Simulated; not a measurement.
# Ba2PdO3, r2SCAN0: a self-consistent calculation at fixed positions

Program: an electronic-structure code (development build), plane waves with its own PAW datasets. The cell is strained, with displaced atoms. It was generated, and needn't be a real material.

## Input

Lengths are in Å, energies in eV and positions fractional. Keys for the starting density, mixing and convergence are left out.

```yaml
crystal:
  lattice:
    - [0.024446, 0.025601, 3.881381]
    - [0.010534, -4.139431, -0.027228]
    - [6.708269, 2.0397, -1.884587]
  atoms:
    - { symbol: Ba, position: [0.32212, 0.334697, 0.698528] }
    - { symbol: Ba, position: [0.589569, 0.615468, 0.265912] }
    - { symbol: Pd, position: [0.001847, 0.972924, 0.015257], spin: 1.0 }
    - { symbol: O, position: [0.962705, 0.498649, 0.005482] }
    - { symbol: O, position: [0.187236, 0.162062, 0.310303] }
    - { symbol: O, position: [0.808819, 0.862423, 0.687147] }
kpoints:
  mp_grid: { grid: [3, 3, 2], shift: [0, 0, 0] }
magnetization:
  spin_polarized: true
scf:
  occupations: { method: fermi_dirac }
hamiltonian:
  pseudopotentials: { kind: paw }
  xc: r2scan0
basis:
  ecutwfc: 500
```

## Result

The hybrid ran on the mesh above. Its free energy and density were then corrected to a 5×5×3 mesh, by adding the change that an r2SCAN run showed between the two meshes.

- Free energy: -20623.1961 eV per cell, -3437.1993 eV per atom (its zero depends on the PAW datasets)
- Valence electrons: 56
- k-points at the start of the run: 10
- Spin: collinear, with every site's spin moment under 0.01 μB

Electrons near each atom are the smooth valence density's integral over a sphere (radii in Å: Ba 1.40, Pd 1.40, O 0.95). The spheres may overlap, only waves up to 11 Å⁻¹ are summed, and the values aren't ionic charges.

| Atom | Electrons |
|---|---|
| Ba 1 | 7.37 |
| Ba 2 | 7.42 |
| Pd 3 | 17.49 |
| O 4 | 5.73 |
| O 5 | 5.68 |
| O 6 | 5.61 |

Long-wave Fourier components of the smooth valence density, as its integral over the cell times exp(-iG·r), in electrons:

| h k l | d, Å | Re | Im |
|---|---|---|---|
| 0 0 1 | 6.725 | 14.4 | -2.12 |
| 0 1 0 | 3.962 | 8.02 | 0.83 |
| 0 1 -1 | 3.950 | 7.14 | 2.61 |
| 1 0 0 | 3.741 | 15.9 | -0.65 |
| 1 0 -1 | 3.716 | 20.0 | 1.54 |
| 0 0 2 | 3.363 | 2.61 | -4.55 |
| 0 1 1 | 3.049 | 4.18 | 3.29 |
| 0 1 -2 | 3.033 | 3.54 | 4.23 |
| 1 0 1 | 2.953 | 12.0 | 1.69 |
| 1 0 -2 | 2.916 | 13.0 | 3.68 |
| 1 -1 0 | 2.850 | 21.3 | -1.49 |
| 1 1 -1 | 2.813 | 20.8 | 2.83 |
| 1 -1 1 | 2.630 | 0.04 | -4.32 |
| 1 -1 -1 | 2.619 | 3.75 | -2.05 |

This state isn't known to be the ground state.
